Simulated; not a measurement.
# Pb4I3Cl, r2SCAN with spin-orbit coupling: a self-consistent calculation at fixed positions

Program: an electronic-structure code (development build), plane waves with its own PAW datasets. The cell is a known structure type with other elements put in, at an estimated volume. It was generated, and needn't be a real material.

## Input

Lengths are in Å, energies in eV and positions fractional. Keys for the starting density, mixing and convergence are left out.

```yaml
crystal:
  lattice:
    - [6.740194, 0.0, 0.0]
    - [0.0, 6.740194, 0.0]
    - [0.0, 0.0, 6.740194]
  atoms:
    - { symbol: Pb, position: [0.0, 0.0, 0.0] }
    - { symbol: Pb, position: [0.5, 0.5, 0.0] }
    - { symbol: Pb, position: [0.5, 0.0, 0.5] }
    - { symbol: Pb, position: [0.0, 0.5, 0.5] }
    - { symbol: I, position: [0.0, 0.5, 0.0] }
    - { symbol: I, position: [0.0, 0.0, 0.5] }
    - { symbol: I, position: [0.5, 0.0, 0.0] }
    - { symbol: Cl, position: [0.5, 0.5, 0.5] }
kpoints:
  mp_grid: { grid: [3, 3, 3], shift: [0.0, 0.0, 0.0] }
magnetization:
  noncollinear: true
  spin_orbit: true
scf:
  occupations: { method: gaussian, width: 0.1406 }
hamiltonian:
  pseudopotentials: { kind: paw_fr }
  xc: r2scan
basis:
  ecutwfc: 500
```

## Result

- Free energy: -71182.8948 eV per cell, -8897.8618 eV per atom (its zero depends on the PAW datasets)
- Energy extrapolated to zero smearing: -71182.8562 eV per cell
- Valence electrons: 114
- k-points at the start of the run: 4
- Spin: spinor wavefunctions, with every site's spin moment under 0.01 μB

Electrons near each atom are the smooth valence density's integral over a sphere (radii in Å: Pb 1.40, I 1.40, Cl 1.28). The spheres may overlap, only waves up to 11 Å⁻¹ are summed, and the values aren't ionic charges.

| Atom | Electrons |
|---|---|
| Pb 1 | 11.95 |
| Pb 2 | 11.90 |
| Pb 3 | 11.90 |
| Pb 4 | 11.90 |
| I 5 | 15.06 |
| I 6 | 15.06 |
| I 7 | 15.06 |
| Cl 8 | 6.12 |

Long-wave Fourier components of the smooth valence density, as its integral over the cell times exp(-iG·r), in electrons:

| h k l | d, Å | Re | Im |
|---|---|---|---|
| 0 0 1 | 6.740 | 8.88 | 0.00 |
| 0 1 0 | 6.740 | 8.88 | 0.00 |
| 1 0 0 | 6.740 | 8.88 | 0.00 |
| 0 1 1 | 4.766 | -8.06 | 0.00 |
| 0 1 -1 | 4.766 | -8.06 | 0.00 |
| 1 0 1 | 4.766 | -8.06 | 0.00 |
| 1 0 -1 | 4.766 | -8.06 | 0.00 |
| 1 1 0 | 4.766 | -8.06 | 0.00 |
| 1 -1 0 | 4.766 | -8.06 | 0.00 |
| 1 1 1 | 3.892 | -4.06 | 0.00 |
| 1 1 -1 | 3.892 | -4.06 | 0.00 |
| 1 -1 1 | 3.892 | -4.06 | 0.00 |
| 1 -1 -1 | 3.892 | -4.06 | 0.00 |
| 0 0 2 | 3.370 | 70.7 | 0.00 |

This state isn't known to be the ground state.
